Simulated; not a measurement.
# F6TiRb2K, revPBE: a self-consistent calculation at fixed positions

Program: an electronic-structure code (development build), plane waves with its own PAW datasets. The cell matches entry 1540114 of the Crystallography Open Database, at 0.964 times its volume per atom.

## Input

Lengths are in Å, energies in eV and positions fractional. Keys for the starting density, mixing and convergence are left out.

```yaml
crystal:
  lattice:
    - [0.0, 4.40097139, 4.40097139]
    - [4.40097139, 0.0, 4.40097139]
    - [4.40097139, 4.40097139, 0.0]
  atoms:
    - { symbol: F, position: [0.7807, 0.2193, 0.2193] }
    - { symbol: F, position: [0.2193, 0.7807, 0.2193] }
    - { symbol: F, position: [0.2193, 0.7807, 0.7807] }
    - { symbol: F, position: [0.7807, 0.2193, 0.7807] }
    - { symbol: F, position: [0.2193, 0.2193, 0.7807] }
    - { symbol: F, position: [0.7807, 0.7807, 0.2193] }
    - { symbol: Ti, position: [0.0, 0.0, 0.0] }
    - { symbol: Rb, position: [0.25, 0.25, 0.25] }
    - { symbol: Rb, position: [0.75, 0.75, 0.75] }
    - { symbol: K, position: [0.5, 0.5, 0.5] }
kpoints:
  mp_grid: { grid: [4, 4, 4], shift: [0.0, 0.0, 0.0] }
magnetization:
  spin_polarized: false
scf:
  occupations: { method: fermi_dirac, width: 0.0731 }
  lower_state_search: "off"
hamiltonian:
  pseudopotentials: { kind: paw }
  xc: revpbe
basis:
  ecutwfc: 420
```

## Result

- Free energy: -15460.1922 eV per cell, -1546.0192 eV per atom (its zero depends on the PAW datasets)
- Energy extrapolated to zero smearing: -15460.0971 eV per cell
- Valence electrons: 81
- k-points at the start of the run: 8
- Spin: not polarised

Electrons near each atom are the smooth valence density's integral over a sphere (radii in Å: F 0.96, Ti 1.40, Rb 1.40, K 1.40). The spheres may overlap, only waves up to 11 Å⁻¹ are summed, and the values aren't ionic charges.

| Atom | Electrons |
|---|---|
| F 1 | 6.75 |
| F 2 | 6.75 |
| F 3 | 6.75 |
| F 4 | 6.75 |
| F 5 | 6.75 |
| F 6 | 6.75 |
| Ti 7 | 12.04 |
| Rb 8 | 7.46 |
| Rb 9 | 7.46 |
| K 10 | 7.97 |

Long-wave Fourier components of the smooth valence density, as its integral over the cell times exp(-iG·r), in electrons:

| h k l | d, Å | Re | Im |
|---|---|---|---|
| 0 0 1 | 5.082 | 10.1 | 0.00 |
| 0 1 0 | 5.082 | 10.1 | 0.00 |
| 1 0 0 | 5.082 | 10.1 | 0.00 |
| 1 1 1 | 5.082 | 10.1 | 0.00 |
| 0 1 1 | 4.401 | 17.4 | 0.00 |
| 1 0 1 | 4.401 | 17.4 | 0.00 |
| 1 1 0 | 4.401 | 17.4 | 0.00 |
| 0 1 -1 | 3.112 | 11.8 | 0.00 |
| 1 0 -1 | 3.112 | 11.8 | 0.00 |
| 1 1 2 | 3.112 | 11.8 | 0.00 |
| 1 2 1 | 3.112 | 11.8 | 0.00 |
| 1 -1 0 | 3.112 | 11.8 | 0.00 |
| 2 1 1 | 3.112 | 11.8 | 0.00 |
| 0 1 2 | 2.654 | 0.37 | 0.00 |

This state isn't known to be the ground state.
